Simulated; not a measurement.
# Ru4, r2SCAN: a self-consistent calculation at fixed positions

Program: an electronic-structure code (development build), plane waves with its own PAW datasets. The cell is a known structure type with other elements put in, at an estimated volume. It was generated, and needn't be a real material.

## Input

Lengths are in Å, energies in eV and positions fractional. Keys for the starting density, mixing and convergence are left out.

```yaml
crystal:
  lattice:
    - [0.0, 4.70467, 0.0]
    - [2.716246, 0.0, 0.0]
    - [0.0, 0.0, 4.282774]
  atoms:
    - { symbol: Ru, position: [0.33335, 0.99995, 0.25] }
    - { symbol: Ru, position: [0.83335, 0.49995, 0.25] }
    - { symbol: Ru, position: [0.16665, 0.49995, 0.75] }
    - { symbol: Ru, position: [0.66665, 0.99995, 0.75] }
kpoints:
  mp_grid: { grid: [4, 7, 4], shift: [0.0, 0.0, 0.0] }
magnetization:
  spin_polarized: false
scf:
  occupations: { method: tetrahedron }
hamiltonian:
  pseudopotentials: { kind: paw }
  xc: r2scan
basis:
  ecutwfc: 500
```

## Result

- Free energy: -23562.7545 eV per cell, -5890.6886 eV per atom (its zero depends on the PAW datasets)
- Valence electrons: 64
- k-points at the start of the run: 36
- Spin: not polarised

Electrons near each atom are the smooth valence density's integral over a sphere (radii in Å: Ru 1.40). The spheres may overlap, only waves up to 11 Å⁻¹ are summed, and the values aren't ionic charges.

| Atom | Electrons |
|---|---|
| Ru 1 | 15.41 |
| Ru 2 | 15.41 |
| Ru 3 | 15.41 |
| Ru 4 | 15.41 |

Long-wave Fourier components of the smooth valence density, as its integral over the cell times exp(-iG·r), in electrons:

| h k l | d, Å | Re | Im |
|---|---|---|---|
| 1 1 0 | 2.352 | -14.6 | 0.00 |
| 1 -1 0 | 2.352 | -14.6 | 0.00 |
| 2 0 0 | 2.352 | -14.6 | 0.00 |
| 0 0 2 | 2.141 | -25.5 | 0.00 |
| 1 1 1 | 2.062 | -20.8 | -0.01 |
| 1 1 -1 | 2.062 | 20.8 | 0.01 |
| 1 -1 1 | 2.062 | -20.8 | 0.01 |
| 1 -1 -1 | 2.062 | 20.8 | -0.01 |
| 2 0 1 | 2.062 | 20.8 | 0.00 |
| 2 0 -1 | 2.062 | -20.8 | 0.00 |
| 1 1 2 | 1.583 | 7.12 | 0.00 |
| 1 1 -2 | 1.583 | 7.12 | 0.00 |
| 1 -1 2 | 1.583 | 7.12 | 0.00 |
| 1 -1 -2 | 1.583 | 7.12 | 0.00 |

This state isn't known to be the ground state.
